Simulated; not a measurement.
# In, PBE: a self-consistent calculation at fixed positions

Program: an electronic-structure code (development build), plane waves with its own PAW datasets. The system is an isolated atom, molecule or cluster in a periodic box.

## Input

Lengths are in Å, energies in eV and positions fractional. Keys for the starting density, mixing and convergence are left out.

```yaml
crystal:
  lattice:
    - [7.895434, 0.0, 0.0]
    - [0.0, 8.541333, 0.0]
    - [0.0, 0.0, 5.824741]
  atoms:
    - { symbol: In, position: [0.176401, 0.281445, 0.205013] }
kpoints:
  mp_grid: { grid: [1, 1, 1], shift: [0.0, 0.0, 0.0] }
magnetization:
  spin_polarized: false
scf:
  occupations: { method: fermi_dirac }
  lower_state_search: "off"
hamiltonian:
  pseudopotentials: { kind: paw }
  xc: pbe
basis:
  ecutwfc: 420
```

## Result

- Free energy: -5595.6279 eV per cell, -5595.6279 eV per atom (its zero depends on the PAW datasets)
- Energy extrapolated to zero smearing: -5595.5149 eV per cell
- Valence electrons: 13
- k-points at the start of the run: 1
- Spin: not polarised

Electrons near each atom are the smooth valence density's integral over a sphere (radii in Å: In 1.40). The spheres may overlap, only waves up to 11 Å⁻¹ are summed, and the values aren't ionic charges.

| Atom | Electrons |
|---|---|
| In 1 | 11.22 |

Long-wave Fourier components of the smooth valence density, as its integral over the cell times exp(-iG·r), in electrons:

| h k l | d, Å | Re | Im |
|---|---|---|---|
| 0 1 0 | 8.541 | -2.32 | -11.6 |
| 1 0 0 | 7.895 | 5.22 | -10.5 |
| 0 0 1 | 5.825 | 3.06 | -10.5 |
| 1 1 0 | 5.798 | -10.4 | -2.82 |
| 1 -1 0 | 5.798 | 8.52 | 6.61 |
| 0 1 1 | 4.812 | -10.1 | -0.86 |
| 0 1 -1 | 4.812 | 9.03 | -4.70 |
| 1 0 1 | 4.687 | -7.41 | -6.84 |
| 1 0 -1 | 4.687 | 9.92 | 1.80 |
| 0 2 0 | 4.271 | -8.69 | 3.63 |
| 1 1 1 | 4.109 | -4.90 | 8.03 |
| 1 1 -1 | 4.109 | -0.17 | -9.41 |
| 1 -1 1 | 4.109 | 7.61 | -5.53 |
| 1 -1 -1 | 4.109 | -3.47 | 8.75 |

This state isn't known to be the ground state.
